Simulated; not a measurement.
# PBO4, PBE: a self-consistent calculation at fixed positions

Program: an electronic-structure code (development build), plane waves with its own PAW datasets. The cell is strained, with displaced atoms. It was generated, and needn't be a real material.

## Input

Lengths are in Å, energies in eV and positions fractional. Keys for the starting density, mixing and convergence are left out.

```yaml
crystal:
  lattice:
    - [-0.002061, 4.330692, 0.026935]
    - [4.350915, -0.002061, -0.022681]
    - [2.191809, 2.143673, -3.371609]
  atoms:
    - { symbol: P, position: [0.030275, 0.002904, 0.994596], spin: 0.1667 }
    - { symbol: B, position: [0.788876, 0.250594, 0.481942], spin: 0.1667 }
    - { symbol: O, position: [0.388545, 0.300344, 0.715401], spin: 0.1667 }
    - { symbol: O, position: [0.72204, 0.145199, 0.258108], spin: 0.1667 }
    - { symbol: O, position: [0.899739, 0.983646, 0.739308], spin: 0.1667 }
    - { symbol: O, position: [0.019245, 0.635713, 0.242371], spin: 0.1667 }
kpoints:
  mp_grid: { grid: [5, 5, 5], shift: [0.0, 0.0, 0.5] }
magnetization:
  spin_polarized: true
scf:
  occupations: { method: fermi_dirac, width: 0.0739 }
hamiltonian:
  pseudopotentials: { kind: paw }
  xc: pbe
basis:
  ecutwfc: 420
total_charge: 1.0
```

## Result

- Free energy: -3186.8995 eV per cell, -531.1499 eV per atom (its zero depends on the PAW datasets)
- Energy extrapolated to zero smearing: -3186.8687 eV per cell
- Valence electrons: 31
- k-points at the start of the run: 63
- Spin: collinear
- Total spin moment of the cell: about 1.0 μB

Electrons near each atom are the smooth valence density's integral over a sphere (radii in Å: P 1.39, B 1.15, O 0.95). The spheres may overlap, only waves up to 11 Å⁻¹ are summed, and the values aren't ionic charges. The spin moments are the program's own, from other spheres that don't overlap.

| Atom | Electrons | Spin moment, μB |
|---|---|---|
| P 1 | 9.67 | 0.00 |
| B 2 | 4.51 | -0.01 |
| O 3 | 5.82 | 0.24 |
| O 4 | 5.77 | 0.23 |
| O 5 | 5.90 | 0.17 |
| O 6 | 6.06 | 0.08 |

Long-wave Fourier components of the smooth valence density, as its integral over the cell times exp(-iG·r), in electrons:

| h k l | d, Å | Re | Im |
|---|---|---|---|
| 0 1 1 | 3.674 | 5.51 | 6.42 |
| 1 0 0 | 3.665 | 6.66 | 4.90 |
| 0 1 0 | 3.639 | 5.14 | -5.66 |
| 1 0 1 | 3.624 | 7.03 | -5.16 |
| 0 0 1 | 3.373 | -0.76 | -0.21 |
| 1 -1 0 | 3.071 | 0.81 | -1.06 |
| 1 1 1 | 3.068 | 0.29 | 0.03 |
| 1 -1 -1 | 2.289 | 1.20 | -12.2 |
| 1 1 0 | 2.271 | 2.96 | 10.9 |
| 1 1 2 | 2.268 | 1.27 | -10.2 |
| 1 -1 1 | 2.253 | -0.31 | 11.5 |
| 0 2 1 | 2.175 | -7.61 | 1.61 |
| 2 0 1 | 2.165 | -7.02 | 0.06 |
| 0 1 2 | 2.006 | -2.17 | 2.43 |

This state isn't known to be the ground state.
